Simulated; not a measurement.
# Au4Ca4Pd4, PBE: a self-consistent calculation at fixed positions

Program: an electronic-structure code (development build), plane waves with its own PAW datasets. The cell is a known structure type with other elements put in, then strained and with its atoms displaced. It was generated, and needn't be a real material.

## Input

Lengths are in Å, energies in eV and positions fractional. Keys for the starting density, mixing and convergence are left out.

```yaml
crystal:
  lattice:
    - [7.187642, 0.025878, 0.013258]
    - [0.016104, 4.476048, -0.026018]
    - [0.015076, -0.04754, 8.079507]
  atoms:
    - { symbol: Au, position: [0.163454, 0.222612, 0.056701] }
    - { symbol: Au, position: [0.333769, 0.777676, 0.578077] }
    - { symbol: Au, position: [0.641596, 0.231366, 0.442593] }
    - { symbol: Au, position: [0.832347, 0.750763, 0.93082] }
    - { symbol: Ca, position: [0.019355, 0.249946, 0.689173] }
    - { symbol: Ca, position: [0.485639, 0.771113, 0.19245] }
    - { symbol: Ca, position: [0.535734, 0.220794, 0.80371] }
    - { symbol: Ca, position: [0.974846, 0.766807, 0.292628] }
    - { symbol: Pd, position: [0.269248, 0.241965, 0.390882] }
    - { symbol: Pd, position: [0.222058, 0.770764, 0.889434] }
    - { symbol: Pd, position: [0.757956, 0.245787, 0.117126] }
    - { symbol: Pd, position: [0.698022, 0.772472, 0.615028] }
kpoints:
  mp_grid: { grid: [3, 4, 3], shift: [0.0, 0.0, 0.5] }
magnetization:
  spin_polarized: false
scf:
  occupations: { method: fermi_dirac }
  lower_state_search: "off"
hamiltonian:
  pseudopotentials: { kind: paw }
  xc: pbe
basis:
  ecutwfc: 420
```

## Result

- Free energy: -87763.1617 eV per cell, -7313.5968 eV per atom (its zero depends on the PAW datasets)
- Energy extrapolated to zero smearing: -87763.0907 eV per cell
- Valence electrons: 188
- k-points at the start of the run: 19
- Spin: not polarised

Electrons near each atom are the smooth valence density's integral over a sphere (radii in Å: Au 1.40, Ca 1.40, Pd 1.40). The spheres may overlap, only waves up to 11 Å⁻¹ are summed, and the values aren't ionic charges.

| Atom | Electrons |
|---|---|
| Au 1 | 17.89 |
| Au 2 | 17.91 |
| Au 3 | 17.92 |
| Au 4 | 17.86 |
| Ca 5 | 8.41 |
| Ca 6 | 8.43 |
| Ca 7 | 8.50 |
| Ca 8 | 8.41 |
| Pd 9 | 17.29 |
| Pd 10 | 17.38 |
| Pd 11 | 17.29 |
| Pd 12 | 17.39 |

Long-wave Fourier components of the smooth valence density, as its integral over the cell times exp(-iG·r), in electrons:

| h k l | d, Å | Re | Im |
|---|---|---|---|
| 0 0 1 | 8.079 | 0.67 | 3.07 |
| 1 0 0 | 7.188 | -5.62 | -0.34 |
| 1 0 1 | 5.380 | 30.1 | 0.54 |
| 1 0 -1 | 5.360 | 28.6 | 2.24 |
| 0 1 0 | 4.476 | 15.3 | -0.17 |
| 0 0 2 | 4.040 | 26.0 | -2.74 |
| 0 1 -1 | 3.935 | 31.9 | 1.10 |
| 0 1 1 | 3.896 | -34.2 | 3.41 |
| 1 1 0 | 3.812 | -3.14 | -2.42 |
| 1 -1 0 | 3.787 | -2.28 | -3.10 |
| 2 0 0 | 3.594 | -47.2 | -11.2 |
| 1 0 2 | 3.527 | 14.5 | 1.09 |
| 1 0 -2 | 3.516 | -16.9 | -6.73 |
| 1 1 -1 | 3.458 | -0.82 | -1.24 |

This state isn't known to be the ground state.
